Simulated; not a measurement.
# Cl4Be2Pt4Na2, r2SCAN: a self-consistent calculation at fixed positions

Program: an electronic-structure code (development build), plane waves with its own PAW datasets. The cell is a stack of two films. It was generated, and needn't be a real material.

## Input

Lengths are in Å, energies in eV and positions fractional. Keys for the starting density, mixing and convergence are left out.

```yaml
crystal:
  lattice:
    - [5.251103, 0.073163, 0.047734]
    - [-2.555414, 5.210997, -0.221864]
    - [0.088535, -0.38308, 10.026115]
  atoms:
    - { symbol: Cl, position: [0.104539, 0.558662, 0.317664] }
    - { symbol: Cl, position: [0.521703, 0.224608, 0.204565] }
    - { symbol: Cl, position: [0.817569, 0.000258, 0.454388] }
    - { symbol: Cl, position: [0.792727, 0.793164, 0.058099] }
    - { symbol: Be, position: [0.753784, 0.275017, 0.385372] }
    - { symbol: Be, position: [0.834178, 0.498438, 0.134173] }
    - { symbol: Pt, position: [0.18416, 0.672494, 0.866535] }
    - { symbol: Pt, position: [0.851201, 0.495086, 0.668446] }
    - { symbol: Pt, position: [0.694435, 0.169856, 0.859898] }
    - { symbol: Pt, position: [0.691487, 0.661305, 0.870047] }
    - { symbol: Na, position: [0.187112, 0.174209, 0.716976] }
    - { symbol: Na, position: [0.530107, 0.845384, 0.614152] }
kpoints:
  mp_grid: { grid: [4, 4, 2], shift: [0.0, 0.5, 0.5] }
magnetization:
  spin_polarized: false
scf:
  occupations: { method: fermi_dirac }
  lower_state_search: "off"
hamiltonian:
  pseudopotentials: { kind: paw }
  xc: r2scan
basis:
  ecutwfc: 500
```

## Result

- Free energy: -57648.5187 eV per cell, -4804.0432 eV per atom (its zero depends on the PAW datasets)
- Energy extrapolated to zero smearing: -57648.4181 eV per cell
- Valence electrons: 122
- k-points at the start of the run: 16
- Spin: not polarised

Electrons near each atom are the smooth valence density's integral over a sphere (radii in Å: Cl 1.28, Be 1.31, Pt 1.40, Na 1.40). The spheres may overlap, only waves up to 11 Å⁻¹ are summed, and the values aren't ionic charges.

| Atom | Electrons |
|---|---|
| Cl 1 | 6.27 |
| Cl 2 | 6.33 |
| Cl 3 | 6.36 |
| Cl 4 | 6.77 |
| Be 5 | 2.18 |
| Be 6 | 2.12 |
| Pt 7 | 16.97 |
| Pt 8 | 17.05 |
| Pt 9 | 16.82 |
| Pt 10 | 17.52 |
| Na 11 | 8.26 |
| Na 12 | 8.59 |

Long-wave Fourier components of the smooth valence density, as its integral over the cell times exp(-iG·r), in electrons:

| h k l | d, Å | Re | Im |
|---|---|---|---|
| 0 0 1 | 10.003 | 16.3 | 48.7 |
| 0 1 0 | 5.235 | -13.4 | 12.5 |
| 0 0 2 | 5.002 | -18.8 | 21.2 |
| 0 1 -1 | 4.790 | 3.73 | 18.1 |
| 1 0 0 | 4.746 | 2.78 | 29.5 |
| 1 -1 0 | 4.640 | -19.6 | -4.04 |
| 0 1 1 | 4.499 | -11.8 | -0.17 |
| 1 0 -1 | 4.317 | 6.58 | 2.95 |
| 1 -1 1 | 4.293 | 3.35 | -15.1 |
| 1 0 1 | 4.260 | -17.2 | 6.35 |
| 1 -1 -1 | 4.130 | -1.65 | 2.72 |
| 0 1 -2 | 3.762 | 19.2 | 15.1 |
| 1 -1 2 | 3.491 | 0.03 | 1.74 |
| 0 1 2 | 3.486 | 2.64 | 9.96 |

This state isn't known to be the ground state.
